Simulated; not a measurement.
# B4Ir4Ca2, r2SCAN: a self-consistent calculation at fixed positions

Program: an electronic-structure code (development build), plane waves with its own PAW datasets. The cell is strained, with displaced atoms. It was generated, and needn't be a real material.

## Input

Lengths are in Å, energies in eV and positions fractional. Keys for the starting density, mixing and convergence are left out.

```yaml
crystal:
  lattice:
    - [0.020065, 4.674152, 2.897014]
    - [-0.00574, -4.636698, 2.83802]
    - [5.439528, -0.003775, -2.854444]
  atoms:
    - { symbol: B, position: [0.330012, 0.705247, 0.007994] }
    - { symbol: B, position: [0.642146, 0.325264, 0.973295] }
    - { symbol: B, position: [0.423748, 0.576541, 0.487518] }
    - { symbol: B, position: [0.058852, 0.934331, 0.514754] }
    - { symbol: Ir, position: [0.352403, 0.360269, 0.731603] }
    - { symbol: Ir, position: [0.637437, 0.625874, 0.264825] }
    - { symbol: Ir, position: [0.375465, 0.874685, 0.776189] }
    - { symbol: Ir, position: [0.123907, 0.66254, 0.244521] }
    - { symbol: Ca, position: [0.990369, 0.97977, 0.001086] }
    - { symbol: Ca, position: [0.730966, 0.233552, 0.512782] }
kpoints:
  mp_grid: { grid: [4, 4, 4], shift: [0.5, 0.0, 0.0] }
magnetization:
  spin_polarized: false
scf:
  occupations: { method: fermi_dirac }
  lower_state_search: "off"
hamiltonian:
  pseudopotentials: { kind: paw }
  xc: r2scan
basis:
  ecutwfc: 500
```

## Result

- Free energy: -52070.8696 eV per cell, -5207.0870 eV per atom (its zero depends on the PAW datasets)
- Energy extrapolated to zero smearing: -52070.8403 eV per cell
- Valence electrons: 100
- k-points at the start of the run: 32
- Spin: not polarised

Electrons near each atom are the smooth valence density's integral over a sphere (radii in Å: B 1.15, Ir 1.40, Ca 1.40). The spheres may overlap, only waves up to 11 Å⁻¹ are summed, and the values aren't ionic charges.

| Atom | Electrons |
|---|---|
| B 1 | 3.37 |
| B 2 | 3.27 |
| B 3 | 3.10 |
| B 4 | 3.35 |
| Ir 5 | 16.58 |
| Ir 6 | 16.53 |
| Ir 7 | 16.60 |
| Ir 8 | 16.39 |
| Ca 9 | 8.51 |
| Ca 10 | 8.49 |

Long-wave Fourier components of the smooth valence density, as the integral over the cell of the density times exp(-iG·r), in electrons:

| h k l | d, Å | Re | Im |
|---|---|---|---|
| 0 0 1 | 5.447 | -0.13 | 0.64 |
| 1 -1 0 | 4.655 | 0.66 | -4.37 |
| 1 0 0 | 4.489 | -12.3 | -13.4 |
| 1 0 -1 | 4.465 | -13.2 | 11.0 |
| 0 1 0 | 4.436 | -8.68 | 15.4 |
| 0 1 -1 | 4.432 | -14.4 | -8.33 |
| 1 -1 1 | 3.548 | -0.01 | -1.69 |
| 1 -1 -1 | 3.529 | 7.37 | -0.15 |
| 1 0 1 | 2.929 | 19.4 | -18.6 |
| 1 0 -2 | 2.910 | 15.9 | 21.2 |
| 0 1 1 | 2.909 | 22.7 | 19.3 |
| 0 1 -2 | 2.906 | 21.4 | -19.6 |
| 1 1 -1 | 2.867 | 0.55 | 1.38 |
| 0 0 2 | 2.723 | -20.1 | 1.32 |

This state isn't known to be the ground state.
